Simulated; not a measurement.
# Ti2P2, PBE: a self-consistent calculation at fixed positions

Program: an electronic-structure code (development build), plane waves with its own PAW datasets. The cell is a known structure type with other elements put in, at an estimated volume. It was generated, and needn't be a real material.

## Input

Lengths are in Å, energies in eV and positions fractional. Keys for the starting density, mixing and convergence are left out.

```yaml
crystal:
  lattice:
    - [5.17140059, 2.58570029, 2.58570029]
    - [2.58570029, 5.17140059, 2.58570029]
    - [2.58570029, 2.58570029, 5.17140059]
  atoms:
    - { symbol: Ti, position: [0.0, 0.0, 0.0], spin: 1.0 }
    - { symbol: Ti, position: [0.5, 0.5, 0.5], spin: 1.0 }
    - { symbol: P, position: [0.25, 0.25, 0.25] }
    - { symbol: P, position: [0.75, 0.75, 0.75] }
kpoints:
  mp_grid: { grid: [6, 6, 6], shift: [0.5, 0.5, 0.5] }
magnetization:
  spin_polarized: true
scf:
  occupations: { method: gaussian, width: 0.0772 }
hamiltonian:
  pseudopotentials: { kind: paw }
  xc: pbe
basis:
  ecutwfc: 420
```

## Result

- Free energy: -6514.9070 eV per cell, -1628.7268 eV per atom (its zero depends on the PAW datasets)
- Energy extrapolated to zero smearing: -6514.9031 eV per cell
- Valence electrons: 34
- k-points at the start of the run: 28
- Spin: collinear, with every site's spin moment under 0.01 μB

Electrons near each atom are the smooth valence density's integral over a sphere (radii in Å: Ti 1.40, P 1.39). The spheres may overlap, only waves up to 11 Å⁻¹ are summed, and the values aren't ionic charges.

| Atom | Electrons |
|---|---|
| Ti 1 | 10.84 |
| Ti 2 | 10.84 |
| P 3 | 4.68 |
| P 4 | 4.68 |

Long-wave Fourier components of the smooth valence density, as the integral over the cell of the density times exp(-iG·r), in electrons:

| h k l | d, Å | Re | Im |
|---|---|---|---|
| 0 1 1 | 2.986 | 10.9 | 0.00 |
| 1 1 0 | 2.986 | 10.9 | 0.00 |
| 1 0 1 | 2.986 | 10.9 | 0.00 |
| 2 2 2 | 2.986 | 10.9 | 0.00 |
| 1 2 1 | 2.586 | 15.1 | 0.00 |
| 1 1 2 | 2.586 | 15.1 | 0.00 |
| 2 1 1 | 2.586 | 15.1 | 0.00 |
| 0 1 -1 | 1.828 | 8.70 | 0.00 |
| 1 -1 0 | 1.828 | 8.70 | 0.00 |
| 1 0 -1 | 1.828 | 8.70 | 0.00 |
| 2 3 3 | 1.828 | 8.71 | 0.00 |
| 3 3 2 | 1.828 | 8.71 | 0.00 |
| 3 2 3 | 1.828 | 8.71 | 0.00 |
| 0 2 0 | 1.559 | 6.91 | 0.00 |

This state isn't known to be the ground state.
